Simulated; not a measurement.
# DyS2Cs, a composed functional: a self-consistent calculation at fixed positions

Program: an electronic-structure code (development build), plane waves with its own PAW datasets. The cell is a known structure type with other elements put in, at an estimated volume. It was generated, and needn't be a real material.

## Input

Lengths are in Å, energies in eV and positions fractional. Keys for the starting density, mixing and convergence are left out.

```yaml
crystal:
  lattice:
    - [2.05615223, 3.56135727, 0.0]
    - [-2.05615223, 3.56135727, 0.0]
    - [0.0, -2.37423851, 7.57016547]
  atoms:
    - { symbol: Dy, position: [0.5, 0.5, 0.5] }
    - { symbol: S, position: [0.2321, 0.2321, 0.6963] }
    - { symbol: S, position: [0.7679, 0.7679, 0.3037] }
    - { symbol: Cs, position: [0.0, 0.0, 0.0] }
kpoints:
  mp_grid: { grid: [5, 5, 3], shift: [0.5, 0.5, 0.5] }
magnetization:
  spin_polarized: false
scf:
  occupations: { method: fermi_dirac, width: 0.024 }
  lower_state_search: "off"
hamiltonian:
  pseudopotentials: { kind: paw }
  xc: { exchange: { b88: 0.81, rpbe: 0.19 }, correlation: pbe }
basis:
  ecutwfc: 420
```

## Result

- Free energy: -18137.4088 eV per cell, -4534.3522 eV per atom (its zero depends on the PAW datasets)
- Energy extrapolated to zero smearing: -18137.3774 eV per cell
- Valence electrons: 41
- k-points at the start of the run: 24
- Spin: not polarised

Electrons near each atom are the smooth valence density's integral over a sphere (radii in Å: Dy 1.40, S 1.32, Cs 1.40). The spheres may overlap, only waves up to 11 Å⁻¹ are summed, and the values aren't ionic charges.

| Atom | Electrons |
|---|---|
| Dy 1 | 17.81 |
| S 2 | 5.35 |
| S 3 | 5.35 |
| Cs 4 | 6.75 |

Long-wave Fourier components of the smooth valence density, as the integral over the cell of the density times exp(-iG·r), in electrons:

| h k l | d, Å | Re | Im |
|---|---|---|---|
| 0 0 1 | 7.570 | -14.4 | 0.00 |
| 0 0 2 | 3.785 | 13.1 | 0.00 |
| 0 1 0 | 3.518 | -9.16 | 0.00 |
| 1 1 -1 | 3.518 | -9.17 | 0.00 |
| 1 0 0 | 3.518 | -9.16 | 0.00 |
| 0 1 -1 | 3.398 | 11.1 | 0.00 |
| 1 1 0 | 3.398 | 11.1 | 0.00 |
| 1 0 -1 | 3.398 | 11.1 | 0.00 |
| 0 1 1 | 3.017 | 20.7 | 0.00 |
| 1 0 1 | 3.017 | 20.7 | 0.00 |
| 1 1 -2 | 3.017 | 20.7 | 0.00 |
| 0 1 -2 | 2.803 | -6.95 | 0.00 |
| 1 0 -2 | 2.803 | -6.95 | 0.00 |
| 1 1 1 | 2.803 | -6.95 | 0.00 |

This state isn't known to be the ground state. Spin polarisation was switched off, and a magnetic state may lie much lower.
